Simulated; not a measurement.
# Co4Dy2, r2SCAN: a self-consistent calculation at fixed positions

Program: an electronic-structure code (development build), plane waves with its own PAW datasets. The cell is a known structure type with other elements put in, then strained and with its atoms displaced. It was generated, and needn't be a real material.

## Input

Lengths are in Å, energies in eV and positions fractional. Keys for the starting density, mixing and convergence are left out.

```yaml
crystal:
  lattice:
    - [5.13055, -0.063751, -0.017036]
    - [-2.620485, 4.547812, -0.009659]
    - [0.022839, -3.02783, 4.20643]
  atoms:
    - { symbol: Co, position: [0.490232, 0.977342, 0.993766], spin: 3.0 }
    - { symbol: Co, position: [0.013191, 0.512379, 0.002075], spin: 3.0 }
    - { symbol: Co, position: [0.505454, 0.516654, 0.999572], spin: 3.0 }
    - { symbol: Co, position: [0.485521, 0.023405, 0.519367], spin: 3.0 }
    - { symbol: Dy, position: [0.119858, 0.233659, 0.357239], spin: 5.0 }
    - { symbol: Dy, position: [0.881842, 0.76251, 0.635252], spin: 5.0 }
kpoints:
  mp_grid: { grid: [4, 5, 4], shift: [0.0, 0.5, 0.5] }
magnetization:
  spin_polarized: true
scf:
  occupations: { method: fermi_dirac, width: 0.0149 }
hamiltonian:
  pseudopotentials: { kind: paw }
  xc: r2scan
basis:
  ecutwfc: 500
```

## Result

- Free energy: -41762.6320 eV per cell, -6960.4387 eV per atom (its zero depends on the PAW datasets)
- Energy extrapolated to zero smearing: -41762.6302 eV per cell
- Valence electrons: 108
- k-points at the start of the run: 40
- Spin: collinear
- Total spin moment of the cell: about 14.5 μB

Electrons near each atom are the smooth valence density's integral over a sphere (radii in Å: Co 1.39, Dy 1.40). The spheres may overlap, only waves up to 11 Å⁻¹ are summed, and the values aren't ionic charges. The spin moments are the program's own, from other spheres that don't overlap.

| Atom | Electrons | Spin moment, μB |
|---|---|---|
| Co 1 | 16.66 | 1.55 |
| Co 2 | 16.67 | 1.67 |
| Co 3 | 16.68 | 1.55 |
| Co 4 | 16.65 | 1.65 |
| Dy 5 | 17.93 | 4.63 |
| Dy 6 | 17.93 | 4.63 |

Long-wave Fourier components of the smooth valence density, as its integral over the cell times exp(-iG·r), in electrons:

| h k l | d, Å | Re | Im |
|---|---|---|---|
| 0 1 -1 | 4.261 | -7.28 | 4.12 |
| 1 -1 0 | 4.246 | -5.72 | -1.56 |
| 0 0 1 | 4.194 | 9.39 | 1.71 |
| 1 0 0 | 4.152 | -6.46 | -3.01 |
| 1 -1 1 | 3.661 | 0.89 | 3.45 |
| 0 1 0 | 3.654 | 2.43 | 2.49 |
| 1 0 -1 | 3.630 | 1.07 | 2.12 |
| 1 -2 1 | 2.624 | 22.5 | 3.68 |
| 0 1 -2 | 2.591 | -22.2 | 4.52 |
| 1 -1 -1 | 2.582 | -22.6 | 7.05 |
| 1 1 -1 | 2.568 | 22.2 | -1.44 |
| 2 -1 0 | 2.565 | 21.5 | 3.59 |
| 1 0 1 | 2.550 | -21.8 | -2.65 |
| 1 -2 2 | 2.228 | -33.7 | -1.59 |

This state isn't known to be the ground state. An open f shell has many self-consistent states, and a run often ends in a higher one.
